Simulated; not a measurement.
# C8Pr5, r2SCAN: a self-consistent calculation at fixed positions

Program: an electronic-structure code (development build), plane waves with its own PAW datasets. The system is an isolated atom, molecule or cluster in a periodic box.

## Input

Lengths are in Å, energies in eV and positions fractional. Keys for the starting density, mixing and convergence are left out.

```yaml
crystal:
  lattice:
    - [14.871754, 0.0, 0.0]
    - [0.0, 14.871754, 0.0]
    - [0.0, 0.0, 14.871754]
  atoms:
    - { symbol: C, position: [0.5, 0.5, 0.5] }
    - { symbol: Pr, position: [0.6725166, 0.497819784, 0.502180216] }
    - { symbol: Pr, position: [0.497819784, 0.497819784, 0.3274834] }
    - { symbol: Pr, position: [0.497819784, 0.6725166, 0.502180216] }
    - { symbol: C, position: [0.670336383, 0.5, 0.329663617] }
    - { symbol: Pr, position: [0.323122968, 0.323122968, 0.3274834] }
    - { symbol: C, position: [0.325303184, 0.495639567, 0.325303184] }
    - { symbol: C, position: [0.674696816, 0.495639567, 0.674696816] }
    - { symbol: C, position: [0.495639567, 0.325303184, 0.325303184] }
    - { symbol: Pr, position: [0.6725166, 0.323122968, 0.676877032] }
    - { symbol: C, position: [0.5, 0.320942752, 0.679057248] }
    - { symbol: C, position: [0.320942752, 0.320942752, 0.5] }
    - { symbol: C, position: [0.5, 0.670336383, 0.329663617] }
kpoints:
  mp_grid: { grid: [1, 1, 1], shift: [0.0, 0.0, 0.0] }
magnetization:
  spin_polarized: false
scf:
  occupations: { method: fermi_dirac }
  lower_state_search: standard
hamiltonian:
  pseudopotentials: { kind: paw }
  xc: r2scan
total_charge: 1
basis:
  ecutwfc: 500
```

## Result

- Free energy: -36702.4908 eV per cell, -2823.2685 eV per atom (its zero depends on the PAW datasets)
- Energy extrapolated to zero smearing: -36701.5453 eV per cell
- Valence electrons: 96
- k-points at the start of the run: 1
- Spin: not polarised

Electrons near each atom are the smooth valence density's integral over a sphere (radii in Å: C 1.06, Pr 1.40). The spheres may overlap, only waves up to 11 Å⁻¹ are summed, and the values aren't ionic charges.

| Atom | Electrons |
|---|---|
| C 1 | 3.29 |
| Pr 2 | 10.42 |
| Pr 3 | 10.40 |
| Pr 4 | 10.41 |
| C 5 | 3.17 |
| Pr 6 | 10.41 |
| C 7 | 3.16 |
| C 8 | 3.19 |
| C 9 | 3.17 |
| Pr 10 | 10.42 |
| C 11 | 3.02 |
| C 12 | 3.00 |
| C 13 | 3.17 |

Long-wave Fourier components of the smooth valence density, as its integral over the cell times exp(-iG·r), in electrons:

| h k l | d, Å | Re | Im |
|---|---|---|---|
| 0 0 1 | 14.872 | -60.1 | -17.5 |
| 0 1 0 | 14.872 | -64.7 | -18.7 |
| 1 0 0 | 14.872 | -64.8 | 10.0 |
| 0 1 1 | 10.516 | 44.5 | 20.1 |
| 0 1 -1 | 10.516 | 38.1 | -10.3 |
| 1 0 1 | 10.516 | 19.6 | 7.42 |
| 1 0 -1 | 10.516 | 62.8 | -22.7 |
| 1 1 0 | 10.516 | 40.0 | -6.97 |
| 1 -1 0 | 10.516 | 46.6 | -16.9 |
| 1 1 1 | 8.586 | -16.1 | 14.6 |
| 1 1 -1 | 8.586 | -32.7 | 9.32 |
| 1 -1 1 | 8.586 | -16.3 | -21.1 |
| 1 -1 -1 | 8.586 | -45.6 | 35.9 |
| 0 0 2 | 7.436 | -3.00 | 15.6 |

This state isn't known to be the ground state.
